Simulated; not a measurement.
# Al2Cd2Sb2F2Sn, a composed functional: a self-consistent calculation at fixed positions

Program: an electronic-structure code (development build), plane waves with its own PAW datasets. The cell is a crystal's, with a point defect. It was generated, and needn't be a real material.

## Input

Lengths are in Å, energies in eV and positions fractional. Keys for the starting density, mixing and convergence are left out.

```yaml
crystal:
  lattice:
    - [4.507416, -0.01578, -0.012112]
    - [-0.01578, 4.512315, 0.010028]
    - [-0.025762, 0.021329, 9.495132]
  atoms:
    - { symbol: Al, position: [0.217995, 0.225259, 0.360684] }
    - { symbol: Al, position: [0.749298, 0.727156, 0.649121] }
    - { symbol: Cd, position: [0.273621, 0.742398, 0.013556] }
    - { symbol: Cd, position: [0.757088, 0.214536, 0.99201] }
    - { symbol: Sb, position: [0.257337, 0.25293, 0.806187] }
    - { symbol: Sb, position: [0.7508, 0.759251, 0.197545] }
    - { symbol: F, position: [0.239656, 0.769769, 0.498375] }
    - { symbol: F, position: [0.757321, 0.233424, 0.487965] }
    - { symbol: Sn, position: [0.762755, 0.260952, 0.302981] }
kpoints:
  mp_grid: { grid: [4, 4, 2], shift: [0.0, 0.0, 0.0] }
magnetization:
  spin_polarized: false
scf:
  occupations: { method: gaussian, width: 0.2566 }
  lower_state_search: "off"
hamiltonian:
  pseudopotentials: { kind: paw }
  xc: { exchange: { pbe: 0.14, rpbe: 0.86 }, correlation: pbe }
basis:
  ecutwfc: 420
```

## Result

- Free energy: -38230.6456 eV per cell, -4247.8495 eV per atom (its zero depends on the PAW datasets)
- Energy extrapolated to zero smearing: -38230.6247 eV per cell
- Valence electrons: 104
- k-points at the start of the run: 20
- Spin: not polarised

Electrons near each atom are the smooth valence density's integral over a sphere (radii in Å: Al 1.40, Cd 1.40, Sb 1.40, F 0.96, Sn 1.40). The spheres may overlap, only waves up to 11 Å⁻¹ are summed, and the values aren't ionic charges.

| Atom | Electrons |
|---|---|
| Al 1 | 2.33 |
| Al 2 | 1.51 |
| Cd 3 | 18.77 |
| Cd 4 | 18.82 |
| Sb 5 | 13.07 |
| Sb 6 | 13.51 |
| F 7 | 6.62 |
| F 8 | 6.86 |
| Sn 9 | 13.59 |

Long-wave Fourier components of the smooth valence density, as its integral over the cell times exp(-iG·r), in electrons:

| h k l | d, Å | Re | Im |
|---|---|---|---|
| 0 0 1 | 9.495 | 26.5 | -13.6 |
| 0 0 2 | 4.747 | 18.1 | 7.20 |
| 0 1 0 | 4.512 | 4.02 | -10.2 |
| 1 0 0 | 4.507 | -0.37 | 10.6 |
| 0 1 1 | 4.082 | 12.7 | 3.15 |
| 1 0 -1 | 4.080 | -29.6 | -1.92 |
| 0 1 -1 | 4.068 | -9.33 | 3.55 |
| 1 0 1 | 4.063 | 23.8 | -4.44 |
| 0 1 2 | 3.278 | 27.2 | 6.79 |
| 1 0 -2 | 3.278 | -4.44 | -7.84 |
| 0 1 -2 | 3.263 | -19.2 | 7.06 |
| 1 0 2 | 3.260 | 2.18 | -6.37 |
| 1 -1 0 | 3.200 | -27.2 | 6.54 |
| 1 1 0 | 3.178 | 27.7 | 0.72 |

This state isn't known to be the ground state.
